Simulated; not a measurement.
# La8Ga16, LDA: a self-consistent calculation at fixed positions

Program: an electronic-structure code (development build), plane waves with its own PAW datasets. The cell is disordered. It was generated, and needn't be a real material.

## Input

Lengths are in Å, energies in eV and positions fractional. Keys for the starting density, mixing and convergence are left out.

```yaml
crystal:
  lattice:
    - [7.233698, -1.53297, 1.82717]
    - [-1.64304, 8.700931, 0.48248]
    - [-1.336388, 0.650367, 7.731114]
  atoms:
    - { symbol: La, position: [0.361355, 0.111765, 0.684393] }
    - { symbol: La, position: [0.171648, 0.375745, 0.519982] }
    - { symbol: La, position: [0.189001, 0.424392, 0.908786] }
    - { symbol: La, position: [0.759275, 0.390359, 0.484697] }
    - { symbol: La, position: [0.859332, 0.771877, 0.457841] }
    - { symbol: La, position: [0.601501, 0.998837, 0.055061] }
    - { symbol: La, position: [0.757029, 0.0309, 0.649833] }
    - { symbol: La, position: [0.02498, 0.137642, 0.252596] }
    - { symbol: Ga, position: [0.905652, 0.556148, 0.972866] }
    - { symbol: Ga, position: [0.531272, 0.060057, 0.384078] }
    - { symbol: Ga, position: [0.991926, 0.806525, 0.777829] }
    - { symbol: Ga, position: [0.029258, 0.587463, 0.66913] }
    - { symbol: Ga, position: [0.784946, 0.301753, 0.160502] }
    - { symbol: Ga, position: [0.142279, 0.805884, 0.169978] }
    - { symbol: Ga, position: [0.461882, 0.291547, 0.283282] }
    - { symbol: Ga, position: [0.016897, 0.088513, 0.893726] }
    - { symbol: Ga, position: [0.2799, 0.082974, 0.035364] }
    - { symbol: Ga, position: [0.269788, 0.830054, 0.523828] }
    - { symbol: Ga, position: [0.065391, 0.522167, 0.212813] }
    - { symbol: Ga, position: [0.873238, 0.822204, 0.049401] }
    - { symbol: Ga, position: [0.518514, 0.527885, 0.631886] }
    - { symbol: Ga, position: [0.663161, 0.58928, 0.224642] }
    - { symbol: Ga, position: [0.343241, 0.771108, 0.823871] }
    - { symbol: Ga, position: [0.359663, 0.504919, 0.188907] }
kpoints:
  mp_grid: { grid: [3, 3, 3], shift: [0.5, 0.0, 0.0] }
magnetization:
  spin_polarized: false
scf:
  occupations: { method: cold, width: 0.0201 }
  lower_state_search: "off"
hamiltonian:
  pseudopotentials: { kind: paw }
  xc: lda
basis:
  ecutwfc: 420
```

## Result

- Free energy: -107915.9952 eV per cell, -4496.4998 eV per atom (its zero depends on the PAW datasets)
- Energy extrapolated to zero smearing: -107915.9943 eV per cell
- Valence electrons: 296
- k-points at the start of the run: 14
- Spin: not polarised

Electrons near each atom are the smooth valence density's integral over a sphere (radii in Å: La 1.40, Ga 1.40). The spheres may overlap, only waves up to 11 Å⁻¹ are summed, and the values aren't ionic charges.

| Atom | Electrons |
|---|---|
| La 1 | 8.52 |
| La 2 | 8.58 |
| La 3 | 8.58 |
| La 4 | 8.65 |
| La 5 | 8.59 |
| La 6 | 8.40 |
| La 7 | 8.51 |
| La 8 | 8.56 |
| Ga 9 | 12.55 |
| Ga 10 | 12.55 |
| Ga 11 | 12.56 |
| Ga 12 | 12.66 |
| Ga 13 | 12.58 |
| Ga 14 | 12.36 |
| Ga 15 | 12.53 |
| Ga 16 | 12.58 |
| Ga 17 | 12.50 |
| Ga 18 | 12.33 |
| Ga 19 | 12.74 |
| Ga 20 | 12.71 |
| Ga 21 | 12.13 |
| Ga 22 | 12.59 |
| Ga 23 | 12.14 |
| Ga 24 | 12.65 |

Long-wave Fourier components of the smooth valence density, as its integral over the cell times exp(-iG·r), in electrons:

| h k l | d, Å | Re | Im |
|---|---|---|---|
| 0 1 0 | 8.104 | -11.2 | 15.1 |
| 0 0 1 | 7.700 | 16.2 | -22.2 |
| 1 0 0 | 7.047 | 25.8 | -16.2 |
| 1 -1 0 | 6.711 | -11.7 | -33.0 |
| 0 1 1 | 6.242 | -16.3 | 22.4 |
| 1 0 1 | 5.564 | 44.7 | 12.9 |
| 1 -1 -1 | 5.174 | 20.7 | 0.33 |
| 0 1 -1 | 5.095 | 33.8 | -10.7 |
| 1 -1 1 | 4.951 | 2.84 | -0.28 |
| 1 0 -1 | 4.896 | 16.1 | -19.7 |
| 1 1 0 | 4.540 | -1.13 | 20.9 |
| 1 1 1 | 4.293 | -1.25 | -4.15 |
| 1 -2 0 | 4.275 | -20.5 | -2.05 |
| 0 2 0 | 4.052 | 20.5 | -9.01 |

This state isn't known to be the ground state.
